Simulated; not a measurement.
# Pb2S2, a composed functional: a self-consistent calculation at fixed positions

Program: an electronic-structure code (development build), plane waves with its own PAW datasets. The cell is strained, with displaced atoms. It was generated, and needn't be a real material.

## Input

Lengths are in Å, energies in eV and positions fractional. Keys for the starting density, mixing and convergence are left out.

```yaml
crystal:
  lattice:
    - [-3.083891, 5.751358, 2.986699]
    - [2.973302, -0.060048, 2.996205]
    - [2.973009, 2.850115, -0.059755]
  atoms:
    - { symbol: Pb, position: [0.013746, 0.043379, 0.983541] }
    - { symbol: Pb, position: [0.495387, 0.464583, 0.030468] }
    - { symbol: S, position: [0.222305, 0.718229, 0.482229] }
    - { symbol: S, position: [0.742359, 0.281288, 0.48631] }
kpoints:
  mp_grid: { grid: [3, 5, 5], shift: [0.0, 0.0, 0.0] }
magnetization:
  spin_polarized: false
scf:
  occupations: { method: gaussian, width: 0.1299 }
  lower_state_search: "off"
hamiltonian:
  pseudopotentials: { kind: paw }
  xc: { exchange: r2scan, correlation: pbe }
basis:
  ecutwfc: 500
```

## Result

- Free energy: -25652.3215 eV per cell, -6413.0804 eV per atom (its zero depends on the PAW datasets)
- Energy extrapolated to zero smearing: -25652.3215 eV per cell
- Valence electrons: 40
- k-points at the start of the run: 38
- Spin: not polarised

Electrons near each atom are the smooth valence density's integral over a sphere (radii in Å: Pb 1.40, S 1.32). The spheres may overlap, only waves up to 11 Å⁻¹ are summed, and the values aren't ionic charges.

| Atom | Electrons |
|---|---|
| Pb 1 | 11.88 |
| Pb 2 | 11.83 |
| S 3 | 5.36 |
| S 4 | 5.29 |

Long-wave Fourier components of the smooth valence density, as its integral over the cell times exp(-iG·r), in electrons:

| h k l | d, Å | Re | Im |
|---|---|---|---|
| 1 0 0 | 6.881 | 0.62 | -1.28 |
| 0 1 0 | 3.637 | -1.50 | -4.27 |
| 0 1 1 | 3.562 | 1.33 | -1.57 |
| 1 0 1 | 3.506 | -0.38 | 1.41 |
| 1 -1 0 | 3.451 | 10.1 | -0.76 |
| 0 0 1 | 3.447 | 10.2 | -1.37 |
| 2 0 0 | 3.441 | 10.4 | -2.36 |
| 1 1 1 | 3.357 | 10.3 | -2.84 |
| 1 1 0 | 3.023 | 19.6 | -0.12 |
| 1 -1 -1 | 3.000 | 20.2 | 0.66 |
| 2 0 1 | 2.877 | 18.9 | 0.21 |
| 1 0 -1 | 2.782 | -0.18 | -2.81 |
| 2 -1 0 | 2.726 | 0.38 | 1.84 |
| 2 1 1 | 2.664 | -1.61 | -3.23 |

This state isn't known to be the ground state.
